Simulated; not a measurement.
# Y4O6Ge2, LDA: a self-consistent calculation at fixed positions

Program: an electronic-structure code (development build), plane waves with its own PAW datasets. The cell is a known structure type with other elements put in, at an estimated volume. It was generated, and needn't be a real material.

## Input

Lengths are in Å, energies in eV and positions fractional. Keys for the starting density, mixing and convergence are left out.

```yaml
crystal:
  lattice:
    - [0.0, 6.444249, 0.0]
    - [5.614386, -3.222124, 0.0]
    - [0.0, 0.0, -5.092033]
  atoms:
    - { symbol: "Y", position: [0.50742, 0.3352, 0.0] }
    - { symbol: "Y", position: [0.49258, 0.6648, 0.5] }
    - { symbol: "Y", position: [0.17222, 0.6648, 0.0] }
    - { symbol: "Y", position: [0.82778, 0.3352, 0.5] }
    - { symbol: O, position: [0.10277, 0.0, 0.10387] }
    - { symbol: O, position: [0.89723, 0.0, 0.60387] }
    - { symbol: O, position: [0.4304, 0.27192, 0.52397] }
    - { symbol: O, position: [0.5696, 0.72808, 0.02397] }
    - { symbol: O, position: [0.15848, 0.72808, 0.52397] }
    - { symbol: O, position: [0.84152, 0.27192, 0.02397] }
    - { symbol: Ge, position: [0.16296, 0.0, 0.46359] }
    - { symbol: Ge, position: [0.83704, 0.0, 0.96359] }
kpoints:
  mp_grid: { grid: [3, 3, 4], shift: [0.0, 0.5, 0.0] }
magnetization:
  spin_polarized: false
scf:
  occupations: { method: fermi_dirac }
  lower_state_search: "off"
hamiltonian:
  pseudopotentials: { kind: paw }
  xc: lda
basis:
  ecutwfc: 420
```

## Result

- Free energy: -26750.5253 eV per cell, -2229.2104 eV per atom (its zero depends on the PAW datasets)
- Energy extrapolated to zero smearing: -26750.3865 eV per cell
- Valence electrons: 108
- k-points at the start of the run: 12
- Spin: not polarised

Electrons near each atom are the smooth valence density's integral over a sphere (radii in Å: Y 1.40, O 0.95, Ge 1.40). The spheres may overlap, only waves up to 11 Å⁻¹ are summed, and the values aren't ionic charges.

| Atom | Electrons |
|---|---|
| Y 1 | 9.02 |
| Y 2 | 9.02 |
| Y 3 | 9.02 |
| Y 4 | 9.02 |
| O 5 | 5.72 |
| O 6 | 5.72 |
| O 7 | 5.71 |
| O 8 | 5.71 |
| O 9 | 5.71 |
| O 10 | 5.71 |
| Ge 11 | 14.48 |
| Ge 12 | 14.48 |

Long-wave Fourier components of the smooth valence density, as its integral over the cell times exp(-iG·r), in electrons:

| h k l | d, Å | Re | Im |
|---|---|---|---|
| 0 1 0 | 5.614 | 14.8 | 0.00 |
| 1 0 0 | 5.589 | 8.41 | 0.00 |
| 1 -1 0 | 5.589 | 8.41 | 0.00 |
| 1 0 1 | 3.764 | -5.90 | 14.4 |
| 1 0 -1 | 3.764 | 5.90 | 14.4 |
| 1 -1 1 | 3.764 | -5.90 | 14.4 |
| 1 -1 -1 | 3.764 | 5.90 | 14.4 |
| 1 -2 0 | 3.237 | 34.0 | 0.00 |
| 1 1 0 | 3.237 | 34.0 | 0.00 |
| 2 -1 0 | 3.222 | -31.7 | 0.00 |
| 0 2 0 | 2.807 | 1.24 | 0.00 |
| 2 0 0 | 2.795 | 0.02 | 0.00 |
| 2 -2 0 | 2.795 | 0.02 | 0.00 |
| 1 1 1 | 2.732 | -8.61 | 13.7 |

This state isn't known to be the ground state.
